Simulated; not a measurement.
# YTe, PBEsol: a self-consistent calculation at fixed positions

Program: an electronic-structure code (development build), plane waves with its own PAW datasets. The cell is a known structure type with other elements put in, at an estimated volume. It was generated, and needn't be a real material.

## Input

Lengths are in Å, energies in eV and positions fractional. Keys for the starting density, mixing and convergence are left out.

```yaml
crystal:
  lattice:
    - [0.0, 3.068773, 3.068773]
    - [3.068773, 0.0, 3.068773]
    - [3.068773, 3.068773, 0.0]
  atoms:
    - { symbol: "Y", position: [0.0, 0.0, 0.0] }
    - { symbol: Te, position: [0.5, 0.5, 0.5] }
kpoints:
  mp_grid: { grid: [5, 5, 5], shift: [0.0, 0.0, 0.0] }
magnetization:
  spin_polarized: false
scf:
  occupations: { method: methfessel_paxton, width: 0.175 }
  lower_state_search: "off"
hamiltonian:
  pseudopotentials: { kind: paw }
  xc: pbesol
basis:
  ecutwfc: 420
```

## Result

- Free energy: -10699.3450 eV per cell, -5349.6725 eV per atom (its zero depends on the PAW datasets)
- Energy extrapolated to zero smearing: -10699.3432 eV per cell
- Valence electrons: 27
- k-points at the start of the run: 10
- Spin: not polarised

Electrons near each atom are the smooth valence density's integral over a sphere (radii in Å: Y 1.40, Te 1.40). The spheres may overlap, only waves up to 11 Å⁻¹ are summed, and the values aren't ionic charges.

| Atom | Electrons |
|---|---|
| Y 1 | 8.89 |
| Te 2 | 14.29 |

Long-wave Fourier components of the smooth valence density, as its integral over the cell times exp(-iG·r), in electrons:

| h k l | d, Å | Re | Im |
|---|---|---|---|
| 0 0 1 | 3.543 | -4.54 | 0.00 |
| 0 1 0 | 3.543 | -4.54 | 0.00 |
| 1 0 0 | 3.543 | -4.54 | 0.00 |
| 1 1 1 | 3.543 | -4.54 | 0.00 |
| 0 1 1 | 3.069 | 14.9 | 0.00 |
| 1 0 1 | 3.069 | 14.9 | 0.00 |
| 1 1 0 | 3.069 | 14.9 | 0.00 |
| 0 1 -1 | 2.170 | 9.96 | 0.00 |
| 1 0 -1 | 2.170 | 9.96 | 0.00 |
| 1 1 2 | 2.170 | 9.96 | 0.00 |
| 1 -1 0 | 2.170 | 9.96 | 0.00 |
| 1 2 1 | 2.170 | 9.96 | 0.00 |
| 2 1 1 | 2.170 | 9.96 | 0.00 |
| 0 1 2 | 1.851 | -2.91 | 0.00 |

This state isn't known to be the ground state.
